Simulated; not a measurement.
# Cd2C2O5, PBE with spin-orbit coupling: a self-consistent calculation at fixed positions

Program: an electronic-structure code (development build), plane waves with its own PAW datasets. The cell is a crystal's, with a point defect. It was generated, and needn't be a real material.

## Input

Lengths are in Å, energies in eV and positions fractional. Keys for the starting density, mixing and convergence are left out.

```yaml
crystal:
  lattice:
    - [1.657349, -4.571822, -0.259234]
    - [1.945119, -1.956277, -4.219612]
    - [3.873972, 2.259137, 3.989722]
  atoms:
    - { symbol: Cd, position: [0.994474, 0.982295, 0.977236] }
    - { symbol: Cd, position: [0.54364, 0.913935, 0.47954] }
    - { symbol: C, position: [0.733148, 0.484892, 0.736196] }
    - { symbol: C, position: [0.242405, 0.484973, 0.243887] }
    - { symbol: O, position: [0.289306, 0.486619, 0.754937] }
    - { symbol: O, position: [0.222735, 0.98797, 0.774669] }
    - { symbol: O, position: [0.761428, 0.501346, 0.243769] }
    - { symbol: O, position: [0.686395, 0.042217, 0.245584] }
    - { symbol: O, position: [0.255187, 0.017285, 0.244176] }
kpoints:
  mp_grid: { grid: [5, 5, 4], shift: [0.0, 0.0, 0.0] }
magnetization:
  noncollinear: true
  spin_orbit: true
scf:
  occupations: { method: cold, width: 0.0641 }
hamiltonian:
  pseudopotentials: { kind: paw_fr }
  xc: pbe
basis:
  ecutwfc: 420
```

## Result

- Free energy: -19822.5914 eV per cell, -2202.5102 eV per atom (its zero depends on the PAW datasets)
- Energy extrapolated to zero smearing: -19822.5906 eV per cell
- Valence electrons: 78
- k-points at the start of the run: 51
- Spin: spinor wavefunctions, with every site's spin moment under 0.01 μB

Electrons near each atom are the smooth valence density's integral over a sphere (radii in Å: Cd 1.40, C 1.06, O 0.95). The spheres may overlap, only waves up to 11 Å⁻¹ are summed, and the values aren't ionic charges.

| Atom | Electrons |
|---|---|
| Cd 1 | 19.84 |
| Cd 2 | 19.83 |
| C 3 | 2.81 |
| C 4 | 2.80 |
| O 5 | 5.47 |
| O 6 | 5.55 |
| O 7 | 5.72 |
| O 8 | 5.40 |
| O 9 | 5.66 |

Long-wave Fourier components of the smooth valence density, as its integral over the cell times exp(-iG·r), in electrons:

| h k l | d, Å | Re | Im |
|---|---|---|---|
| 0 0 1 | 5.323 | 1.40 | -5.31 |
| 1 0 0 | 4.077 | -1.72 | -0.57 |
| 0 1 -1 | 4.050 | 3.93 | -1.81 |
| 1 1 0 | 4.050 | 0.82 | -6.92 |
| 1 1 -1 | 3.996 | 31.0 | -3.02 |
| 0 1 0 | 3.817 | 27.8 | 7.20 |
| 1 0 1 | 3.407 | 37.4 | 0.36 |
| 1 0 -1 | 3.090 | 17.3 | -8.63 |
| 0 1 -2 | 2.841 | 25.0 | 1.95 |
| 1 1 1 | 2.774 | 23.1 | 11.7 |
| 1 1 -2 | 2.723 | -0.76 | 1.59 |
| 0 0 2 | 2.661 | 0.49 | 6.81 |
| 0 1 1 | 2.609 | 1.53 | -8.20 |
| 1 2 -1 | 2.518 | 12.6 | 7.71 |

A later search on this cell and these settings reached a state 7.9 meV per atom lower, so the state above isn't the ground state.
